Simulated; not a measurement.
# Y2S2, a composed functional: a self-consistent calculation at fixed positions

Program: an electronic-structure code (development build), plane waves with its own PAW datasets. The cell is a known structure type with other elements put in, at an estimated volume. It was generated, and needn't be a real material.

## Input

Lengths are in Å, energies in eV and positions fractional. Keys for the starting density, mixing and convergence are left out.

```yaml
crystal:
  lattice:
    - [3.880876, 0.0, 0.0]
    - [0.0, 3.880876, 0.0]
    - [0.0, 0.0, 6.898121]
  atoms:
    - { symbol: "Y", position: [0.0, 0.5, 0.19] }
    - { symbol: "Y", position: [0.5, 0.0, 0.81] }
    - { symbol: S, position: [0.0, 0.5, 0.69] }
    - { symbol: S, position: [0.5, 0.0, 0.31] }
kpoints:
  mp_grid: { grid: [3, 3, 2], shift: [0, 0, 0] }
magnetization:
  spin_polarized: false
scf:
  occupations: { method: methfessel_paxton, width: 0.0256 }
hamiltonian:
  pseudopotentials: { kind: paw }
  xc: { exchange: pbe, correlation: pbe, exx: { coeff: 0.335 } }
basis:
  ecutwfc: 420
```

## Result

The hybrid ran on the mesh above. Its free energy and density were then corrected to a 5×5×3 mesh, by adding the change that a PBE run showed between the two meshes.

- Free energy: -9516.1024 eV per cell, -2379.0256 eV per atom (its zero depends on the PAW datasets)
- Valence electrons: 34
- k-points at the start of the run: 6
- Spin: not polarised

Electrons near each atom are the smooth valence density's integral over a sphere (radii in Å: Y 1.40, S 1.32). The spheres may overlap, only waves up to 11 Å⁻¹ are summed, and the values aren't ionic charges.

| Atom | Electrons |
|---|---|
| Y 1 | 8.71 |
| Y 2 | 8.71 |
| S 3 | 5.31 |
| S 4 | 5.31 |

Long-wave Fourier components of the smooth valence density, as the integral over the cell of the density times exp(-iG·r), in electrons:

| h k l | d, Å | Re | Im |
|---|---|---|---|
| 0 0 1 | 6.898 | 2.98 | 0.00 |
| 0 0 2 | 3.449 | -13.5 | 0.00 |
| 0 1 1 | 3.382 | 0.00 | 4.92 |
| 0 1 -1 | 3.382 | 0.00 | -4.92 |
| 1 0 1 | 3.382 | 0.00 | -4.92 |
| 1 0 -1 | 3.382 | 0.00 | 4.92 |
| 1 1 0 | 2.744 | -13.5 | 0.00 |
| 1 -1 0 | 2.744 | -13.5 | 0.00 |
| 0 1 2 | 2.578 | 0.00 | 8.55 |
| 0 1 -2 | 2.578 | 0.00 | -8.55 |
| 1 0 2 | 2.578 | 0.00 | -8.55 |
| 1 0 -2 | 2.578 | 0.00 | 8.55 |
| 1 1 1 | 2.550 | -1.75 | 0.00 |
| 1 1 -1 | 2.550 | -1.75 | 0.00 |

This state isn't known to be the ground state.
